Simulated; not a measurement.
# CoCe7O16, r2SCAN: a self-consistent calculation at fixed positions

Program: an electronic-structure code (development build), plane waves with its own PAW datasets. The cell is a crystal's, with a point defect. It was generated, and needn't be a real material.

## Input

Lengths are in Å, energies in eV and positions fractional. Keys for the starting density, mixing and convergence are left out.

```yaml
crystal:
  lattice:
    - [0.0, 5.39697179, 5.39697179]
    - [5.39697179, 0.0, 5.39697179]
    - [5.39697179, 5.39697179, 0.0]
  atoms:
    - { symbol: Co, position: [0.0, 0.0, 0.0], spin: 3.0 }
    - { symbol: Ce, position: [0.0, 0.0, 0.5] }
    - { symbol: Ce, position: [0.0, 0.5, 0.0] }
    - { symbol: Ce, position: [0.0, 0.5, 0.5] }
    - { symbol: Ce, position: [0.5, 0.0, 0.0] }
    - { symbol: Ce, position: [0.5, 0.0, 0.5] }
    - { symbol: Ce, position: [0.5, 0.5, 0.0] }
    - { symbol: Ce, position: [0.5, 0.5, 0.5] }
    - { symbol: O, position: [0.13238525, 0.13238525, 0.13238525] }
    - { symbol: O, position: [0.13238525, 0.13238525, 0.602844251] }
    - { symbol: O, position: [0.13238525, 0.602844251, 0.13238525] }
    - { symbol: O, position: [0.125, 0.625, 0.625] }
    - { symbol: O, position: [0.602844251, 0.13238525, 0.13238525] }
    - { symbol: O, position: [0.625, 0.125, 0.625] }
    - { symbol: O, position: [0.625, 0.625, 0.125] }
    - { symbol: O, position: [0.625, 0.625, 0.625] }
    - { symbol: O, position: [0.375, 0.375, 0.375] }
    - { symbol: O, position: [0.375, 0.375, 0.875] }
    - { symbol: O, position: [0.375, 0.875, 0.375] }
    - { symbol: O, position: [0.397155749, 0.86761475, 0.86761475] }
    - { symbol: O, position: [0.875, 0.375, 0.375] }
    - { symbol: O, position: [0.86761475, 0.397155749, 0.86761475] }
    - { symbol: O, position: [0.86761475, 0.86761475, 0.397155749] }
    - { symbol: O, position: [0.86761475, 0.86761475, 0.86761475] }
kpoints:
  mp_grid: { grid: [3, 3, 3], shift: [0.0, 0.0, 0.0] }
magnetization:
  spin_polarized: true
scf:
  occupations: { method: fermi_dirac }
hamiltonian:
  pseudopotentials: { kind: paw }
  xc: r2scan
basis:
  ecutwfc: 500
total_charge: -2
```

## Result

- Free energy: -60369.8817 eV per cell, -2515.4117 eV per atom (its zero depends on the PAW datasets)
- Energy extrapolated to zero smearing: -60369.8816 eV per cell
- Valence electrons: 199
- k-points at the start of the run: 4
- Spin: collinear
- Total spin moment of the cell: about 3.0 μB

Electrons near each atom are the smooth valence density's integral over a sphere (radii in Å: Co 1.39, Ce 1.40, O 0.95). The spheres may overlap, only waves up to 11 Å⁻¹ are summed, and the values aren't ionic charges. The spin moments are the program's own, from other spheres that don't overlap.

| Atom | Electrons | Spin moment, μB |
|---|---|---|
| Co 1 | 15.60 | 2.67 |
| Ce 2 | 9.53 | 0.00 |
| Ce 3 | 9.53 | 0.00 |
| Ce 4 | 9.53 | 0.00 |
| Ce 5 | 9.53 | 0.00 |
| Ce 6 | 9.53 | 0.00 |
| Ce 7 | 9.53 | 0.00 |
| Ce 8 | 9.50 | 0.00 |
| O 9 | 5.73 | 0.03 |
| O 10 | 5.73 | 0.03 |
| O 11 | 5.73 | 0.03 |
| O 12 | 5.76 | 0.00 |
| O 13 | 5.73 | 0.03 |
| O 14 | 5.76 | 0.00 |
| O 15 | 5.76 | 0.00 |
| O 16 | 5.76 | 0.00 |
| O 17 | 5.76 | 0.00 |
| O 18 | 5.76 | 0.00 |
| O 19 | 5.76 | 0.00 |
| O 20 | 5.73 | 0.03 |
| O 21 | 5.76 | 0.00 |
| O 22 | 5.73 | 0.03 |
| O 23 | 5.73 | 0.03 |
| O 24 | 5.73 | 0.03 |

Long-wave Fourier components of the smooth valence density, as its integral over the cell times exp(-iG·r), in electrons:

| h k l | d, Å | Re | Im |
|---|---|---|---|
| 0 0 1 | 6.232 | 4.07 | 0.00 |
| 0 1 0 | 6.232 | 4.07 | 0.00 |
| 1 0 0 | 6.232 | 4.07 | 0.00 |
| 1 1 1 | 6.232 | 4.07 | 0.00 |
| 0 1 1 | 5.397 | 2.35 | 0.00 |
| 1 0 1 | 5.397 | 2.35 | 0.00 |
| 1 1 0 | 5.397 | 2.35 | 0.00 |
| 0 1 -1 | 3.816 | 7.71 | 0.00 |
| 1 0 -1 | 3.816 | 7.71 | 0.00 |
| 1 1 2 | 3.816 | 7.71 | 0.00 |
| 1 -1 0 | 3.816 | 7.71 | 0.00 |
| 1 2 1 | 3.816 | 7.71 | 0.00 |
| 2 1 1 | 3.816 | 7.71 | 0.00 |
| 0 1 2 | 3.255 | 7.36 | 0.00 |

This state isn't known to be the ground state. An open f shell has many self-consistent states, and a run often ends in a higher one.
